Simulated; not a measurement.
# Ca8In4, r2SCAN: a self-consistent calculation at fixed positions

Program: an electronic-structure code (development build), plane waves with its own PAW datasets. The cell is strained, with displaced atoms. It was generated, and needn't be a real material.

## Input

Lengths are in Å, energies in eV and positions fractional. Keys for the starting density, mixing and convergence are left out.

```yaml
crystal:
  lattice:
    - [7.137042, -0.045455, 0.00452]
    - [-0.03356, 5.318858, 0.016203]
    - [0.006206, 0.030136, 9.508648]
  atoms:
    - { symbol: Ca, position: [0.024349, 0.314032, 0.643896] }
    - { symbol: Ca, position: [0.504333, 0.639167, 0.196221] }
    - { symbol: Ca, position: [0.578443, 0.264069, 0.771123] }
    - { symbol: Ca, position: [0.990188, 0.702267, 0.353081] }
    - { symbol: In, position: [0.200448, 0.329411, 0.376907] }
    - { symbol: In, position: [0.260059, 0.706244, 0.868321] }
    - { symbol: In, position: [0.755396, 0.276312, 0.110262] }
    - { symbol: In, position: [0.744175, 0.83789, 0.642069] }
    - { symbol: Ca, position: [0.198162, 0.328468, 0.05361] }
    - { symbol: Ca, position: [0.333538, 0.728201, 0.557768] }
    - { symbol: Ca, position: [0.66066, 0.222293, 0.445633] }
    - { symbol: Ca, position: [0.821929, 0.673905, 0.933065] }
kpoints:
  mp_grid: { grid: [3, 4, 2], shift: [0.0, 0.0, 0.0] }
magnetization:
  spin_polarized: false
scf:
  occupations: { method: fermi_dirac }
  lower_state_search: "off"
hamiltonian:
  pseudopotentials: { kind: paw }
  xc: r2scan
basis:
  ecutwfc: 500
```

## Result

- Free energy: -37020.3957 eV per cell, -3085.0330 eV per atom (its zero depends on the PAW datasets)
- Energy extrapolated to zero smearing: -37020.2831 eV per cell
- Valence electrons: 132
- k-points at the start of the run: 14
- Spin: not polarised

Electrons near each atom are the smooth valence density's integral over a sphere (radii in Å: Ca 1.40, In 1.40). The spheres may overlap, only waves up to 11 Å⁻¹ are summed, and the values aren't ionic charges.

| Atom | Electrons |
|---|---|
| Ca 1 | 8.50 |
| Ca 2 | 8.48 |
| Ca 3 | 8.47 |
| Ca 4 | 8.56 |
| In 5 | 11.77 |
| In 6 | 11.55 |
| In 7 | 11.60 |
| In 8 | 11.69 |
| Ca 9 | 8.49 |
| Ca 10 | 8.53 |
| Ca 11 | 8.50 |
| Ca 12 | 8.52 |

Long-wave Fourier components of the smooth valence density, as its integral over the cell times exp(-iG·r), in electrons:

| h k l | d, Å | Re | Im |
|---|---|---|---|
| 0 0 1 | 9.508 | -5.93 | 3.41 |
| 1 0 0 | 7.137 | 1.37 | 3.55 |
| 1 0 1 | 5.712 | -6.07 | -0.21 |
| 1 0 -1 | 5.704 | 1.47 | 4.67 |
| 0 1 0 | 5.319 | -22.6 | -2.05 |
| 0 0 2 | 4.754 | 4.54 | -1.79 |
| 0 1 1 | 4.654 | -21.2 | 9.56 |
| 0 1 -1 | 4.629 | 4.61 | -8.33 |
| 1 -1 0 | 4.291 | -8.66 | 14.6 |
| 1 1 0 | 4.239 | 0.72 | 10.8 |
| 1 0 2 | 3.959 | 24.7 | 2.16 |
| 1 0 -2 | 3.954 | -12.2 | -9.59 |
| 1 -1 -1 | 3.917 | -0.03 | -2.53 |
| 1 -1 1 | 3.905 | -0.86 | -13.6 |

This state isn't known to be the ground state.
